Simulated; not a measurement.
# Si4Dy2, r2SCAN: a self-consistent calculation at fixed positions

Program: an electronic-structure code (development build), plane waves with its own PAW datasets. The cell is a slab in vacuum. It was generated, and needn't be a real material.

## Input

Lengths are in Å, energies in eV and positions fractional. Keys for the starting density, mixing and convergence are left out.

```yaml
crystal:
  lattice:
    - [3.827505, 0.0, 0.0]
    - [-2.011667, 5.318494, 0.0]
    - [0.0, 0.0, 20.52415487]
  atoms:
    - { symbol: Si, position: [0.421235, 0.349768, 0.41414616] }
    - { symbol: Si, position: [0.738414, 0.972974, 0.54846198] }
    - { symbol: Si, position: [0.845324, 0.213239, 0.45665989] }
    - { symbol: Si, position: [0.14374, 0.83302, 0.58585384] }
    - { symbol: Dy, position: [0.181207, 0.820718, 0.44306029] }
    - { symbol: Dy, position: [0.459609, 0.408663, 0.56749061] }
kpoints:
  mp_grid: { grid: [5, 4, 1], shift: [0.5, 0.5, 0.0] }
magnetization:
  spin_polarized: false
scf:
  occupations: { method: fermi_dirac }
hamiltonian:
  pseudopotentials: { kind: paw }
  xc: r2scan
efield:
  axis: 3
  dipole_correction: true
basis:
  ecutwfc: 500
```

## Result

- Free energy: -23784.1885 eV per cell, -3964.0314 eV per atom (its zero depends on the PAW datasets)
- Energy extrapolated to zero smearing: -23783.8798 eV per cell
- Valence electrons: 56
- k-points at the start of the run: 10
- Spin: not polarised

Electrons near each atom are the smooth valence density's integral over a sphere (radii in Å: Si 1.40, Dy 1.40). The spheres may overlap, only waves up to 11 Å⁻¹ are summed, and the values aren't ionic charges.

| Atom | Electrons |
|---|---|
| Si 1 | 3.55 |
| Si 2 | 3.91 |
| Si 3 | 3.86 |
| Si 4 | 3.68 |
| Dy 5 | 17.92 |
| Dy 6 | 17.86 |

Long-wave Fourier components of the smooth valence density, as the integral over the cell of the density times exp(-iG·r), in electrons:

| h k l | d, Å | Re | Im |
|---|---|---|---|
| 0 0 1 | 20.524 | -50.6 | 1.32 |
| 0 0 2 | 10.262 | 36.4 | -1.98 |
| 0 0 3 | 6.841 | -17.7 | 1.60 |
| 0 1 0 | 5.319 | -3.74 | 4.02 |
| 0 1 1 | 5.148 | 8.75 | -9.91 |
| 0 1 -1 | 5.148 | -2.54 | 2.10 |
| 0 0 4 | 5.131 | -0.33 | -0.21 |
| 0 1 2 | 4.722 | -12.2 | 14.7 |
| 0 1 -2 | 4.722 | 9.40 | -7.55 |
| 0 1 3 | 4.199 | 13.8 | -17.5 |
| 0 1 -3 | 4.199 | -15.6 | 11.5 |
| 0 0 5 | 4.105 | 14.2 | -1.80 |
| 0 1 4 | 3.693 | -13.3 | 17.5 |
| 0 1 -4 | 3.693 | 19.7 | -13.3 |

This state isn't known to be the ground state. Spin polarisation was switched off, and a magnetic state may lie much lower.
